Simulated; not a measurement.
# Tl2Y3, r2SCAN: a self-consistent calculation at fixed positions

Program: an electronic-structure code (development build), plane waves with its own PAW datasets. The cell is a known structure type with other elements put in, at an estimated volume. It was generated, and needn't be a real material.

## Input

Lengths are in Å, energies in eV and positions fractional. Keys for the starting density, mixing and convergence are left out.

```yaml
crystal:
  lattice:
    - [4.189997, 0.0, 0.0]
    - [-2.094998, 3.628646, 0.0]
    - [-2.094998, 1.209549, 9.711383]
  atoms:
    - { symbol: Tl, position: [0.4, 0.6, 0.2] }
    - { symbol: Tl, position: [0.6, 0.4, 0.8] }
    - { symbol: "Y", position: [0.0, 0.0, 0.0] }
    - { symbol: "Y", position: [0.2095, 0.7905, 0.6285] }
    - { symbol: "Y", position: [0.7905, 0.2095, 0.3715] }
kpoints:
  mp_grid: { grid: [5, 5, 2], shift: [0.0, 0.0, 0.0] }
magnetization:
  spin_polarized: false
scf:
  occupations: { method: fermi_dirac }
  lower_state_search: "off"
hamiltonian:
  pseudopotentials: { kind: paw }
  xc: r2scan
basis:
  ecutwfc: 500
```

## Result

- Free energy: -34496.4748 eV per cell, -6899.2950 eV per atom (its zero depends on the PAW datasets)
- Energy extrapolated to zero smearing: -34496.3577 eV per cell
- Valence electrons: 59
- k-points at the start of the run: 18
- Spin: not polarised

Electrons near each atom are the smooth valence density's integral over a sphere (radii in Å: Tl 1.40, Y 1.40). The spheres may overlap, only waves up to 11 Å⁻¹ are summed, and the values aren't ionic charges.

| Atom | Electrons |
|---|---|
| Tl 1 | 11.57 |
| Tl 2 | 11.57 |
| Y 3 | 8.78 |
| Y 4 | 8.86 |
| Y 5 | 8.86 |

Long-wave Fourier components of the smooth valence density, as its integral over the cell times exp(-iG·r), in electrons:

| h k l | d, Å | Re | Im |
|---|---|---|---|
| 0 0 1 | 9.711 | 3.67 | 0.00 |
| 0 0 2 | 4.856 | -9.18 | 0.00 |
| 0 1 0 | 3.601 | -4.01 | 0.00 |
| 1 -1 -1 | 3.601 | -4.00 | 0.00 |
| 1 0 0 | 3.601 | -4.01 | 0.00 |
| 0 1 1 | 3.521 | 0.47 | 0.00 |
| 1 -1 0 | 3.521 | 0.47 | 0.00 |
| 1 0 -1 | 3.521 | 0.47 | 0.00 |
| 0 1 -1 | 3.248 | -0.53 | 0.00 |
| 1 -1 -2 | 3.248 | -0.52 | 0.00 |
| 1 0 1 | 3.248 | -0.53 | 0.00 |
| 0 0 3 | 3.237 | 2.14 | 0.00 |
| 0 1 2 | 3.080 | 29.6 | 0.00 |
| 1 0 -2 | 3.080 | 29.6 | 0.00 |

This state isn't known to be the ground state.
